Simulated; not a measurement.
# SnTe, a composed functional: a self-consistent calculation at fixed positions

Program: an electronic-structure code (development build), plane waves with its own PAW datasets. The cell matches entry 1539753 of the Crystallography Open Database, at 0.994 times its volume per atom.

## Input

Lengths are in Å, energies in eV and positions fractional. Keys for the starting density, mixing and convergence are left out.

```yaml
crystal:
  lattice:
    - [0.0, 3.139095, 3.139095]
    - [3.139095, 0.0, 3.139095]
    - [3.139095, 3.139095, 0.0]
  atoms:
    - { symbol: Sn, position: [0.0, 0.0, 0.0] }
    - { symbol: Te, position: [0.5, 0.5, 0.5] }
kpoints:
  mp_grid: { grid: [3, 3, 3], shift: [0, 0, 0] }
magnetization:
  spin_polarized: false
scf:
  occupations: { method: fermi_dirac }
hamiltonian:
  pseudopotentials: { kind: paw }
  xc: { exchange: pbe, correlation: pbe, exx: { coeff: 0.057 } }
basis:
  ecutwfc: 420
```

## Result

The hybrid ran on the mesh above. Its free energy and density were then corrected to a 5×5×5 mesh, by adding the change that a PBE run showed between the two meshes.

- Free energy: -13006.2804 eV per cell, -6503.1402 eV per atom (its zero depends on the PAW datasets)
- Valence electrons: 30
- k-points at the start of the run: 4
- Spin: not polarised

Electrons near each atom are the smooth valence density's integral over a sphere (radii in Å: Sn 1.40, Te 1.40). The spheres may overlap, only waves up to 11 Å⁻¹ are summed, and the values aren't ionic charges.

| Atom | Electrons |
|---|---|
| Sn 1 | 12.06 |
| Te 2 | 14.11 |

Long-wave Fourier components of the smooth valence density, as its integral over the cell times exp(-iG·r), in electrons:

| h k l | d, Å | Re | Im |
|---|---|---|---|
| 0 1 0 | 3.625 | -1.53 | 0.00 |
| 1 0 0 | 3.625 | -1.53 | 0.00 |
| 0 0 1 | 3.625 | -1.53 | 0.00 |
| 1 1 1 | 3.625 | -1.53 | 0.00 |
| 0 1 1 | 3.139 | 18.2 | 0.00 |
| 1 0 1 | 3.139 | 18.2 | 0.00 |
| 1 1 0 | 3.139 | 18.2 | 0.00 |
| 0 1 -1 | 2.220 | 12.8 | 0.00 |
| 1 0 -1 | 2.220 | 12.8 | 0.00 |
| 1 1 2 | 2.220 | 12.8 | 0.00 |
| 1 2 1 | 2.220 | 12.8 | 0.00 |
| 1 -1 0 | 2.220 | 12.8 | 0.00 |
| 2 1 1 | 2.220 | 12.8 | 0.00 |
| 0 1 2 | 1.893 | -0.66 | 0.00 |

This state isn't known to be the ground state.
